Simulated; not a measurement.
# MgTb, a composed functional +U: a self-consistent calculation at fixed positions

Program: an electronic-structure code (development build), plane waves with its own PAW datasets. The cell is a known structure type with other elements put in, then strained and with its atoms displaced. It was generated, and needn't be a real material.

## Input

Lengths are in Å, energies in eV and positions fractional. Keys for the starting density, mixing and convergence are left out.

```yaml
crystal:
  lattice:
    - [3.729992, 0.124106, -0.066264]
    - [0.124106, 3.95278, 0.015968]
    - [-0.066264, 0.015968, 3.822545]
  atoms:
    - { symbol: Mg, position: [0.969881, 0.000307, 0.911616] }
    - { symbol: Tb, position: [0.464504, 0.484145, 0.451851] }
kpoints:
  mp_grid: { grid: [5, 5, 5], shift: [0.0, 0.5, 0.5] }
magnetization:
  spin_polarized: false
scf:
  occupations: { method: gaussian, width: 0.0593 }
hamiltonian:
  pseudopotentials: { kind: paw }
  xc: { exchange: rpw86, correlation: none }
  hubbard:
    projectors: all-electron-ortho-atomic
    sites: [{ species: Tb, l: f, u_eff: 4.3 }]
basis:
  ecutwfc: 420
```

## Result

- Free energy: -11822.0382 eV per cell, -5911.0191 eV per atom (its zero depends on the PAW datasets)
- Energy extrapolated to zero smearing: -11822.0340 eV per cell
- Valence electrons: 29
- k-points at the start of the run: 63
- Spin: not polarised

Electrons near each atom are the smooth valence density's integral over a sphere (radii in Å: Mg 1.40, Tb 1.40). The spheres may overlap, only waves up to 11 Å⁻¹ are summed, and the values aren't ionic charges.

| Atom | Electrons |
|---|---|
| Mg 1 | 8.98 |
| Tb 2 | 16.71 |

Eigenvalues of the Hubbard occupation matrices (for one spin):

- Tb 2 4f: 0.02 0.02 0.10 1.00 1.00 1.00 1.00

Long-wave Fourier components of the smooth valence density, as its integral over the cell times exp(-iG·r), in electrons:

| h k l | d, Å | Re | Im |
|---|---|---|---|
| 0 1 0 | 3.946 | -5.67 | -1.39 |
| 0 0 1 | 3.821 | -6.16 | 0.15 |
| 1 0 0 | 3.723 | -5.26 | -1.46 |
| 1 1 0 | 2.800 | 17.0 | 4.71 |
| 0 1 1 | 2.759 | 15.7 | 7.78 |
| 0 1 -1 | 2.731 | 16.2 | -5.72 |
| 1 0 -1 | 2.715 | 16.9 | -3.26 |
| 1 -1 0 | 2.624 | 16.7 | 2.53 |
| 1 0 1 | 2.620 | 13.8 | 9.66 |
| 1 1 -1 | 2.280 | -3.28 | -2.39 |
| 1 1 1 | 2.238 | -2.67 | -1.05 |
| 1 -1 -1 | 2.196 | -2.86 | -0.61 |
| 1 -1 1 | 2.132 | -3.23 | 0.58 |
| 0 2 0 | 1.973 | 13.1 | 1.47 |

This state isn't known to be the ground state.
